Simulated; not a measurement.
# Mn2Sr2Li4S8, LDA +U: a self-consistent calculation at fixed positions

Program: an electronic-structure code (development build), plane waves with its own PAW datasets. The cell is a known structure type with other elements put in, at an estimated volume. It was generated, and needn't be a real material.

## Input

Lengths are in Å, energies in eV and positions fractional. Keys for the starting density, mixing and convergence are left out.

```yaml
crystal:
  lattice:
    - [0.0, 0.0, 7.77027331]
    - [6.53476104, 0.0, 0.0]
    - [0.0, 6.53476104, 0.0]
  symmetry: { detect: false, time_reversal: true }
  atoms:
    - { symbol: Mn, position: [0.0, 0.0, 0.0], spin: 4.5 }
    - { symbol: Mn, position: [0.5, 0.5, 0.5], spin: -4.5 }
    - { symbol: Sr, position: [0.0, 0.5, 0.5] }
    - { symbol: Sr, position: [0.5, 0.0, 0.0] }
    - { symbol: Li, position: [0.25, 0.5, 0.0] }
    - { symbol: Li, position: [0.75, 0.0, 0.5] }
    - { symbol: Li, position: [0.25, 0.0, 0.5] }
    - { symbol: Li, position: [0.75, 0.5, 0.0] }
    - { symbol: S, position: [0.32866, 0.7066, 0.7066] }
    - { symbol: S, position: [0.82866, 0.2066, 0.2066] }
    - { symbol: S, position: [0.17134, 0.2066, 0.7934] }
    - { symbol: S, position: [0.67134, 0.7066, 0.2934] }
    - { symbol: S, position: [0.32866, 0.2934, 0.2934] }
    - { symbol: S, position: [0.82866, 0.7934, 0.7934] }
    - { symbol: S, position: [0.17134, 0.7934, 0.2066] }
    - { symbol: S, position: [0.67134, 0.2934, 0.7066] }
kpoints:
  mp_grid: { grid: [3, 3, 3], shift: [0.5, 0.5, 0.5] }
magnetization:
  spin_polarized: true
scf:
  occupations: { method: fermi_dirac }
  lower_state_search: "off"
hamiltonian:
  pseudopotentials: { kind: paw }
  xc: lda
  hubbard:
    projectors: all-electron-ortho-atomic
    sites:
      - { l: d, u_eff: 1.21, site: 0 }
      - { l: d, u_eff: 1.21, site: 1 }
      - { l: p, u_eff: 0.0, site: 8 }
      - { l: p, u_eff: 0.0, site: 9 }
      - { l: p, u_eff: 0.0, site: 10 }
      - { l: p, u_eff: 0.0, site: 11 }
      - { l: p, u_eff: 0.0, site: 12 }
      - { l: p, u_eff: 0.0, site: 13 }
      - { l: p, u_eff: 0.0, site: 14 }
      - { l: p, u_eff: 0.0, site: 15 }
    v: [{ species: [Mn, S], l: [d, p], v: 1.3, r_cut: 2.793 }]
basis:
  ecutwfc: 420
```

## Result

- Free energy: -22352.0415 eV per cell, -1397.0026 eV per atom (its zero depends on the PAW datasets)
- Energy extrapolated to zero smearing: -22351.9322 eV per cell
- Valence electrons: 110
- k-points at the start of the run: 14
- Spin: collinear
- Total spin moment of the cell: about 0.0 μB

Electrons near each atom are the smooth valence density's integral over a sphere (radii in Å: Mn 1.40, Sr 1.40, Li 1.40, S 1.32). The spheres may overlap, only waves up to 11 Å⁻¹ are summed, and the values aren't ionic charges. The spin moments are the program's own, from other spheres that don't overlap.

| Atom | Electrons | Spin moment, μB |
|---|---|---|
| Mn 1 | 14.39 | 2.67 |
| Mn 2 | 14.39 | -2.72 |
| Sr 3 | 8.02 | 0.01 |
| Sr 4 | 8.02 | -0.01 |
| Li 5 | 2.91 | 0.00 |
| Li 6 | 2.90 | 0.00 |
| Li 7 | 2.91 | 0.00 |
| Li 8 | 2.90 | 0.00 |
| S 9 | 5.28 | 0.01 |
| S 10 | 5.29 | 0.02 |
| S 11 | 5.27 | -0.02 |
| S 12 | 5.28 | 0.01 |
| S 13 | 5.28 | 0.01 |
| S 14 | 5.29 | 0.02 |
| S 15 | 5.27 | -0.02 |
| S 16 | 5.28 | 0.01 |

Long-wave Fourier components of the smooth valence density, as its integral over the cell times exp(-iG·r), in electrons:

| h k l | d, Å | Re | Im |
|---|---|---|---|
| 1 0 0 | 7.770 | 0.00 | 0.02 |
| 1 0 1 | 5.001 | 16.0 | -0.01 |
| 1 0 -1 | 5.001 | 16.0 | -0.01 |
| 1 1 0 | 5.001 | 16.0 | -0.01 |
| 1 -1 0 | 5.001 | 16.0 | -0.01 |
| 0 1 1 | 4.621 | 31.9 | 0.00 |
| 0 1 -1 | 4.621 | 32.0 | 0.00 |
| 1 1 1 | 3.972 | -0.03 | 0.02 |
| 1 1 -1 | 3.972 | 0.03 | 0.01 |
| 1 -1 1 | 3.972 | 0.03 | 0.01 |
| 1 -1 -1 | 3.972 | -0.03 | 0.02 |
| 2 0 0 | 3.885 | 10.4 | 0.00 |
| 0 0 2 | 3.267 | 18.8 | 0.00 |
| 0 2 0 | 3.267 | 18.8 | 0.00 |

This state isn't known to be the ground state.
